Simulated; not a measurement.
# Pd2Mn6N2Ge4Ca2Zn4, PBE: a self-consistent calculation at fixed positions

Program: an electronic-structure code (development build), plane waves with its own PAW datasets. The cell is a stack of two films. It was generated, and needn't be a real material.

## Input

Lengths are in Å, energies in eV and positions fractional. Keys for the starting density, mixing and convergence are left out.

```yaml
crystal:
  lattice:
    - [4.226894, 0.050876, 0.147227]
    - [-0.061116, -4.862173, 0.075022]
    - [0.582178, -0.246954, 16.201445]
  atoms:
    - { symbol: Pd, position: [0.711385, 0.126753, 0.144284] }
    - { symbol: Pd, position: [0.70451, 0.624283, 0.338526] }
    - { symbol: Mn, position: [0.710231, 0.629297, 0.144407] }
    - { symbol: Mn, position: [0.707214, 0.128452, 0.338029] }
    - { symbol: Mn, position: [0.207144, 0.387199, 0.051104] }
    - { symbol: Mn, position: [0.203729, 0.891612, 0.244866] }
    - { symbol: Mn, position: [0.212626, 0.871803, 0.049122] }
    - { symbol: Mn, position: [0.201724, 0.37822, 0.241827] }
    - { symbol: "N", position: [0.203593, 0.6319, 0.142396] }
    - { symbol: "N", position: [0.207067, 0.127636, 0.336577] }
    - { symbol: Ge, position: [0.314077, 0.55711, 0.56487] }
    - { symbol: Ge, position: [0.818174, 0.052324, 0.861965] }
    - { symbol: Ge, position: [0.314794, 0.556279, 0.430598] }
    - { symbol: Ge, position: [0.816189, 0.055096, 0.723809] }
    - { symbol: Ca, position: [0.811224, 0.06458, 0.497808] }
    - { symbol: Ca, position: [0.31238, 0.551052, 0.79115] }
    - { symbol: Zn, position: [0.313625, 0.061582, 0.641887] }
    - { symbol: Zn, position: [0.819588, 0.553219, 0.94028] }
    - { symbol: Zn, position: [0.82219, 0.569019, 0.6431] }
    - { symbol: Zn, position: [0.317755, 0.050889, 0.938809] }
kpoints:
  mp_grid: { grid: [4, 4, 2], shift: [0.5, 0.0, 0.5] }
magnetization:
  spin_polarized: false
scf:
  occupations: { method: fermi_dirac }
  lower_state_search: "off"
hamiltonian:
  pseudopotentials: { kind: paw }
  xc: pbe
basis:
  ecutwfc: 420
```

## Result

- Free energy: -72189.5453 eV per cell, -3609.4773 eV per atom (its zero depends on the PAW datasets)
- Energy extrapolated to zero smearing: -72189.1309 eV per cell
- Valence electrons: 260
- k-points at the start of the run: 16
- Spin: not polarised

Electrons near each atom are the smooth valence density's integral over a sphere (radii in Å: Pd 1.40, Mn 1.40, N 1.02, Ge 1.40, Ca 1.40, Zn 1.40). The spheres may overlap, only waves up to 11 Å⁻¹ are summed, and the values aren't ionic charges.

| Atom | Electrons |
|---|---|
| Pd 1 | 17.29 |
| Pd 2 | 17.60 |
| Mn 3 | 14.61 |
| Mn 4 | 14.65 |
| Mn 5 | 14.72 |
| Mn 6 | 14.82 |
| Mn 7 | 15.14 |
| Mn 8 | 14.90 |
| N 9 | 5.00 |
| N 10 | 4.82 |
| Ge 11 | 13.28 |
| Ge 12 | 13.17 |
| Ge 13 | 13.32 |
| Ge 14 | 13.18 |
| Ca 15 | 8.45 |
| Ca 16 | 8.36 |
| Zn 17 | 11.35 |
| Zn 18 | 11.09 |
| Zn 19 | 11.36 |
| Zn 20 | 11.95 |

Long-wave Fourier components of the smooth valence density, as its integral over the cell times exp(-iG·r), in electrons:

| h k l | d, Å | Re | Im |
|---|---|---|---|
| 0 0 1 | 16.165 | 14.3 | -39.8 |
| 0 0 2 | 8.083 | -14.2 | -14.4 |
| 0 0 3 | 5.388 | 17.4 | 5.75 |
| 0 1 0 | 4.859 | 0.16 | 0.34 |
| 0 1 1 | 4.695 | 17.9 | 9.21 |
| 0 1 -1 | 4.613 | 11.1 | -15.7 |
| 0 1 2 | 4.225 | -10.7 | 13.6 |
| 1 0 0 | 4.218 | 2.69 | -3.96 |
| 1 0 1 | 4.154 | 6.14 | 0.83 |
| 0 1 -2 | 4.107 | -19.9 | 0.20 |
| 0 0 4 | 4.041 | -23.9 | -4.05 |
| 1 0 -1 | 4.012 | 19.8 | -11.7 |
| 1 0 2 | 3.854 | -21.3 | -26.5 |
| 0 1 3 | 3.667 | 4.53 | 1.85 |

This state isn't known to be the ground state.
